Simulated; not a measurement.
# Rh2BaBi9, PBE: a self-consistent calculation at fixed positions

Program: an electronic-structure code (development build), plane waves with its own PAW datasets. The cell is a known structure type with other elements put in, then strained and with its atoms displaced. It was generated, and needn't be a real material.

## Input

Lengths are in Å, energies in eV and positions fractional. Keys for the starting density, mixing and convergence are left out.

```yaml
crystal:
  lattice:
    - [4.649525, 8.052678, 0.050431]
    - [-4.798804, 8.138864, 0.174572]
    - [-0.059858, 0.062638, 4.517765]
  atoms:
    - { symbol: Rh, position: [0.68788, 0.639121, 0.986411] }
    - { symbol: Rh, position: [0.328885, 0.310215, 0.991629] }
    - { symbol: Ba, position: [0.981366, 0.982022, 0.042023] }
    - { symbol: Bi, position: [0.438151, 0.782466, 0.52339] }
    - { symbol: Bi, position: [0.179911, 0.226059, 0.524704] }
    - { symbol: Bi, position: [0.808859, 0.422409, 0.487919] }
    - { symbol: Bi, position: [0.58485, 0.203543, 0.468914] }
    - { symbol: Bi, position: [0.801109, 0.771471, 0.479786] }
    - { symbol: Bi, position: [0.217159, 0.566861, 0.496298] }
    - { symbol: Bi, position: [0.013111, 0.478132, 0.001364] }
    - { symbol: Bi, position: [0.51498, 0.50316, 0.981014] }
    - { symbol: Bi, position: [0.497092, 0.981324, 0.04168] }
kpoints:
  mp_grid: { grid: [3, 3, 4], shift: [0.5, 0.5, 0.0] }
magnetization:
  spin_polarized: false
scf:
  occupations: { method: fermi_dirac }
  lower_state_search: "off"
hamiltonian:
  pseudopotentials: { kind: paw }
  xc: pbe
basis:
  ecutwfc: 420
```

## Result

- Free energy: -130323.2120 eV per cell, -10860.2677 eV per atom (its zero depends on the PAW datasets)
- Energy extrapolated to zero smearing: -130323.0905 eV per cell
- Valence electrons: 179
- k-points at the start of the run: 19
- Spin: not polarised

Electrons near each atom are the smooth valence density's integral over a sphere (radii in Å: Rh 1.40, Ba 1.40, Bi 1.40). The spheres may overlap, only waves up to 11 Å⁻¹ are summed, and the values aren't ionic charges.

| Atom | Electrons |
|---|---|
| Rh 1 | 16.50 |
| Rh 2 | 16.32 |
| Ba 3 | 7.31 |
| Bi 4 | 12.86 |
| Bi 5 | 12.89 |
| Bi 6 | 12.92 |
| Bi 7 | 12.80 |
| Bi 8 | 12.85 |
| Bi 9 | 12.81 |
| Bi 10 | 13.05 |
| Bi 11 | 12.94 |
| Bi 12 | 12.90 |

Long-wave Fourier components of the smooth valence density, as its integral over the cell times exp(-iG·r), in electrons:

| h k l | d, Å | Re | Im |
|---|---|---|---|
| 0 1 0 | 8.221 | -35.2 | -2.16 |
| 1 0 0 | 8.095 | -25.4 | 3.31 |
| 1 1 0 | 8.092 | -36.2 | -6.01 |
| 1 -1 0 | 4.722 | 14.5 | 1.45 |
| 1 2 0 | 4.721 | 17.2 | 9.73 |
| 2 1 0 | 4.649 | 12.8 | 4.17 |
| 0 0 1 | 4.515 | 0.17 | -2.55 |
| 0 2 0 | 4.111 | -1.77 | 1.00 |
| 2 0 0 | 4.048 | -0.60 | -1.01 |
| 2 2 0 | 4.046 | -2.90 | 6.06 |
| 0 1 1 | 4.020 | -8.85 | -6.73 |
| 1 1 1 | 3.990 | -4.87 | -0.80 |
| 1 0 -1 | 3.958 | -15.6 | 0.29 |
| 1 0 1 | 3.929 | -7.08 | -0.65 |

This state isn't known to be the ground state.
